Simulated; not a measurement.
# PtCs2S6, r2SCAN: a self-consistent calculation at fixed positions

Program: an electronic-structure code (development build), plane waves with its own PAW datasets. The cell is a known structure type with other elements put in, at an estimated volume. It was generated, and needn't be a real material.

## Input

Lengths are in Å, energies in eV and positions fractional. Keys for the starting density, mixing and convergence are left out.

```yaml
crystal:
  lattice:
    - [0.0, 4.731805, 4.731805]
    - [4.731805, 0.0, 4.731805]
    - [4.731805, 4.731805, 0.0]
  atoms:
    - { symbol: Pt, position: [0.0, 0.0, 0.0] }
    - { symbol: Cs, position: [0.25, 0.25, 0.25] }
    - { symbol: Cs, position: [0.75, 0.75, 0.75] }
    - { symbol: S, position: [0.7632, 0.2368, 0.2368] }
    - { symbol: S, position: [0.2368, 0.7632, 0.2368] }
    - { symbol: S, position: [0.2368, 0.7632, 0.7632] }
    - { symbol: S, position: [0.7632, 0.2368, 0.7632] }
    - { symbol: S, position: [0.2368, 0.2368, 0.7632] }
    - { symbol: S, position: [0.7632, 0.7632, 0.2368] }
kpoints:
  mp_grid: { grid: [4, 4, 4], shift: [0.0, 0.0, 0.0] }
magnetization:
  spin_polarized: false
scf:
  occupations: { method: fermi_dirac, width: 0.0169 }
  lower_state_search: "off"
hamiltonian:
  pseudopotentials: { kind: paw }
  xc: r2scan
basis:
  ecutwfc: 500
```

## Result

- Free energy: -29342.3099 eV per cell, -3260.2567 eV per atom (its zero depends on the PAW datasets)
- Energy extrapolated to zero smearing: -29342.3033 eV per cell
- Valence electrons: 72
- k-points at the start of the run: 8
- Spin: not polarised

Electrons near each atom are the smooth valence density's integral over a sphere (radii in Å: Pt 1.40, Cs 1.40, S 1.32). The spheres may overlap, only waves up to 11 Å⁻¹ are summed, and the values aren't ionic charges.

| Atom | Electrons |
|---|---|
| Pt 1 | 17.82 |
| Cs 2 | 6.74 |
| Cs 3 | 6.74 |
| S 4 | 5.23 |
| S 5 | 5.23 |
| S 6 | 5.23 |
| S 7 | 5.23 |
| S 8 | 5.23 |
| S 9 | 5.23 |

Long-wave Fourier components of the smooth valence density, as its integral over the cell times exp(-iG·r), in electrons:

| h k l | d, Å | Re | Im |
|---|---|---|---|
| 0 0 1 | 5.464 | 17.4 | 0.00 |
| 0 1 0 | 5.464 | 17.4 | 0.00 |
| 1 0 0 | 5.464 | 17.4 | 0.00 |
| 1 1 1 | 5.464 | 17.4 | 0.00 |
| 0 1 1 | 4.732 | 11.8 | 0.00 |
| 1 0 1 | 4.732 | 11.8 | 0.00 |
| 1 1 0 | 4.732 | 11.8 | 0.00 |
| 0 1 -1 | 3.346 | 13.0 | 0.00 |
| 1 0 -1 | 3.346 | 13.0 | 0.00 |
| 1 1 2 | 3.346 | 13.0 | 0.00 |
| 1 2 1 | 3.346 | 13.0 | 0.00 |
| 1 -1 0 | 3.346 | 13.0 | 0.00 |
| 2 1 1 | 3.346 | 13.0 | 0.00 |
| 1 1 -1 | 2.853 | 9.91 | 0.00 |

This state isn't known to be the ground state.
